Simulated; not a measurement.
# BaCrSbH, LDA with spin-orbit coupling: a self-consistent calculation at fixed positions

Program: an electronic-structure code (development build), plane waves with its own PAW datasets. The cell is a known structure type with other elements put in, then strained and with its atoms displaced. It was generated, and needn't be a real material.

## Input

Lengths are in Å, energies in eV and positions fractional. Keys for the starting density, mixing and convergence are left out.

```yaml
crystal:
  lattice:
    - [2.257477, 3.997128, 0.016718]
    - [-2.356441, 4.054265, -0.027458]
    - [0.053034, -0.007444, 5.468604]
  atoms:
    - { symbol: Ba, position: [0.000129, 0.983108, 0.019192] }
    - { symbol: Cr, position: [0.646208, 0.69311, 0.50946] }
    - { symbol: Sb, position: [0.307917, 0.344375, 0.484284] }
    - { symbol: H, position: [0.643064, 0.677602, 0.848346] }
kpoints:
  mp_grid: { grid: [5, 5, 4], shift: [0.5, 0.5, 0.5] }
magnetization:
  noncollinear: true
  spin_orbit: true
scf:
  occupations: { method: fermi_dirac }
hamiltonian:
  pseudopotentials: { kind: paw_fr }
  xc: lda
basis:
  ecutwfc: 420
```

## Result

- Free energy: -15460.7954 eV per cell, -3865.1988 eV per atom (its zero depends on the PAW datasets)
- Energy extrapolated to zero smearing: -15460.6795 eV per cell
- Valence electrons: 40
- k-points at the start of the run: 50
- Spin: spinor wavefunctions, with every site's spin moment under 0.01 μB

Electrons near each atom are the smooth valence density's integral over a sphere (radii in Å: Ba 1.40, Cr 1.40, Sb 1.40, H 0.66). The spheres may overlap, only waves up to 11 Å⁻¹ are summed, and the values aren't ionic charges.

| Atom | Electrons |
|---|---|
| Ba 1 | 7.32 |
| Cr 2 | 13.18 |
| Sb 3 | 13.23 |
| H 4 | 0.60 |

Long-wave Fourier components of the smooth valence density, as its integral over the cell times exp(-iG·r), in electrons:

| h k l | d, Å | Re | Im |
|---|---|---|---|
| 0 0 1 | 5.468 | -17.4 | -0.58 |
| 0 1 0 | 4.045 | -5.13 | 2.59 |
| 1 1 0 | 4.025 | -7.33 | -0.62 |
| 1 0 0 | 3.960 | -5.87 | -0.76 |
| 0 1 -1 | 3.280 | 14.4 | -0.10 |
| 1 1 -1 | 3.245 | 12.4 | 1.10 |
| 1 1 1 | 3.238 | 16.2 | 0.06 |
| 1 0 1 | 3.231 | 11.0 | 0.47 |
| 0 1 1 | 3.224 | 10.4 | -0.96 |
| 1 0 -1 | 3.184 | 14.5 | 2.21 |
| 0 0 2 | 2.734 | 19.1 | 0.56 |
| 1 2 0 | 2.345 | 16.9 | -1.02 |
| 1 -1 0 | 2.306 | 16.2 | 3.68 |
| 2 1 0 | 2.295 | 16.4 | 2.68 |

A later search on this cell and these settings reached a lower state, so the state above isn't the ground state.
